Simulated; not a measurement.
# O8Ti2Ru2, PBE +U: a self-consistent calculation at fixed positions

Program: an electronic-structure code (development build), plane waves with its own PAW datasets. The cell is a known structure type with other elements put in, at an estimated volume. It was generated, and needn't be a real material.

## Input

Lengths are in Å, energies in eV and positions fractional. Keys for the starting density, mixing and convergence are left out.

```yaml
crystal:
  lattice:
    - [4.7712, 2.907695, 0.0]
    - [4.7712, -2.907695, 0.0]
    - [0.163485, 0.0, -4.705023]
  atoms:
    - { symbol: O, position: [0.1249, 0.1249, 0.218] }
    - { symbol: O, position: [0.8751, 0.8751, 0.782] }
    - { symbol: Ti, position: [0.253, 0.253, 0.495], spin: 1.0 }
    - { symbol: Ti, position: [0.747, 0.747, 0.505], spin: -1.0 }
    - { symbol: O, position: [0.3786, 0.918, 0.7067] }
    - { symbol: O, position: [0.082, 0.6214, 0.2933] }
    - { symbol: O, position: [0.6214, 0.082, 0.2933] }
    - { symbol: O, position: [0.918, 0.3786, 0.7067] }
    - { symbol: O, position: [0.4104, 0.4104, 0.755] }
    - { symbol: O, position: [0.5896, 0.5896, 0.245] }
    - { symbol: Ru, position: [0.7737, 0.2263, 0.0], spin: -2.0 }
    - { symbol: Ru, position: [0.2263, 0.7737, 0.0], spin: 2.0 }
kpoints:
  mp_grid: { grid: [4, 4, 4], shift: [0.5, 0.5, 0.5] }
magnetization:
  spin_polarized: true
scf:
  occupations: { method: fermi_dirac, width: 0.0358 }
hamiltonian:
  pseudopotentials: { kind: paw }
  xc: pbe
  hubbard:
    sites: [{ species: Ti, l: d, u_eff: 2.45 }]
    projectors: all-electron-ortho-atomic
basis:
  ecutwfc: 420
```

## Result

- Free energy: -21293.9362 eV per cell, -1774.4947 eV per atom (its zero depends on the PAW datasets)
- Energy extrapolated to zero smearing: -21293.9229 eV per cell
- Valence electrons: 104
- k-points at the start of the run: 32
- Spin: collinear
- Total spin moment of the cell: about 0.0 μB

Electrons near each atom are the smooth valence density's integral over a sphere (radii in Å: O 0.95, Ti 1.40, Ru 1.40). The spheres may overlap, only waves up to 11 Å⁻¹ are summed, and the values aren't ionic charges. The spin moments are the program's own, from other spheres that don't overlap.

| Atom | Electrons | Spin moment, μB |
|---|---|---|
| O 1 | 5.71 | 0.00 |
| O 2 | 5.71 | 0.00 |
| Ti 3 | 12.06 | 0.00 |
| Ti 4 | 12.06 | 0.00 |
| O 5 | 5.76 | 0.04 |
| O 6 | 5.76 | 0.04 |
| O 7 | 5.76 | -0.04 |
| O 8 | 5.76 | -0.04 |
| O 9 | 5.60 | 0.00 |
| O 10 | 5.60 | 0.00 |
| Ru 11 | 15.39 | -0.31 |
| Ru 12 | 15.39 | 0.31 |

Long-wave Fourier components of the smooth valence density, as its integral over the cell times exp(-iG·r), in electrons:

| h k l | d, Å | Re | Im |
|---|---|---|---|
| 0 1 0 | 4.965 | 3.57 | 0.00 |
| 1 0 0 | 4.965 | 3.57 | 0.00 |
| 1 1 0 | 4.768 | 5.01 | 0.00 |
| 0 0 1 | 4.705 | 3.23 | 0.00 |
| 0 1 1 | 3.446 | 4.04 | 0.00 |
| 1 0 1 | 3.446 | 4.04 | 0.00 |
| 1 1 1 | 3.409 | 37.7 | 0.00 |
| 0 1 -1 | 3.385 | 4.23 | 0.00 |
| 1 0 -1 | 3.385 | 4.23 | 0.00 |
| 1 1 -1 | 3.292 | 37.2 | 0.00 |
| 1 -1 0 | 2.908 | -3.10 | 0.00 |
| 1 2 0 | 2.789 | -3.57 | 0.00 |
| 2 1 0 | 2.789 | -3.57 | 0.00 |
| 0 2 0 | 2.482 | -19.4 | 0.00 |

This state isn't known to be the ground state.
